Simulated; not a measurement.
# Zn4Fe4Sb4, PBE: a self-consistent calculation at fixed positions

Program: an electronic-structure code (development build), plane waves with its own PAW datasets. The cell is disordered. It was generated, and needn't be a real material.

## Input

Lengths are in Å, energies in eV and positions fractional. Keys for the starting density, mixing and convergence are left out.

```yaml
crystal:
  lattice:
    - [5.922442, -0.463916, -0.190197]
    - [0.329615, 5.158584, 0.335722]
    - [0.635754, 0.809579, 6.039302]
  atoms:
    - { symbol: Zn, position: [0.896283, 0.93886, 0.587413] }
    - { symbol: Zn, position: [0.839515, 0.19902, 0.10255] }
    - { symbol: Zn, position: [0.006387, 0.39071, 0.529648] }
    - { symbol: Zn, position: [0.367032, 0.3892, 0.318555] }
    - { symbol: Fe, position: [0.152986, 0.940662, 0.258531] }
    - { symbol: Fe, position: [0.214429, 0.352851, 0.969621] }
    - { symbol: Fe, position: [0.43448, 0.764846, 0.009714] }
    - { symbol: Fe, position: [0.839756, 0.638596, 0.194055] }
    - { symbol: Sb, position: [0.564214, 0.934241, 0.356793] }
    - { symbol: Sb, position: [0.458659, 0.159887, 0.690687] }
    - { symbol: Sb, position: [0.26265, 0.719142, 0.644062] }
    - { symbol: Sb, position: [0.709493, 0.525469, 0.79052] }
kpoints:
  mp_grid: { grid: [3, 4, 3], shift: [0.0, 0.5, 0.0] }
magnetization:
  spin_polarized: false
scf:
  occupations: { method: fermi_dirac }
  lower_state_search: "off"
hamiltonian:
  pseudopotentials: { kind: paw }
  xc: pbe
basis:
  ecutwfc: 420
```

## Result

- Free energy: -57122.6814 eV per cell, -4760.2234 eV per atom (its zero depends on the PAW datasets)
- Energy extrapolated to zero smearing: -57122.3969 eV per cell
- Valence electrons: 172
- k-points at the start of the run: 18
- Spin: not polarised

Electrons near each atom are the smooth valence density's integral over a sphere (radii in Å: Zn 1.40, Fe 1.40, Sb 1.40). The spheres may overlap, only waves up to 11 Å⁻¹ are summed, and the values aren't ionic charges.

| Atom | Electrons |
|---|---|
| Zn 1 | 11.80 |
| Zn 2 | 11.77 |
| Zn 3 | 11.68 |
| Zn 4 | 11.74 |
| Fe 5 | 15.95 |
| Fe 6 | 15.89 |
| Fe 7 | 16.00 |
| Fe 8 | 15.61 |
| Sb 9 | 13.77 |
| Sb 10 | 13.66 |
| Sb 11 | 13.78 |
| Sb 12 | 13.56 |

Long-wave Fourier components of the smooth valence density, as its integral over the cell times exp(-iG·r), in electrons:

| h k l | d, Å | Re | Im |
|---|---|---|---|
| 0 0 1 | 5.987 | 0.21 | -10.7 |
| 1 0 0 | 5.930 | -4.43 | -11.1 |
| 0 1 0 | 5.071 | -2.95 | 7.91 |
| 1 0 1 | 4.360 | -4.97 | -10.7 |
| 0 1 1 | 4.328 | -7.89 | -14.0 |
| 1 0 -1 | 4.080 | -7.98 | 8.70 |
| 1 -1 0 | 3.911 | -1.91 | 4.58 |
| 1 1 0 | 3.799 | -9.71 | -8.51 |
| 1 1 1 | 3.534 | -2.84 | -15.5 |
| 0 1 -1 | 3.531 | -20.2 | 9.91 |
| 1 -1 -1 | 3.459 | 6.21 | 15.9 |
| 1 -1 1 | 3.117 | 4.83 | 1.90 |
| 0 0 2 | 2.993 | -7.90 | -17.1 |
| 2 0 0 | 2.965 | -7.87 | 21.4 |

This state isn't known to be the ground state.
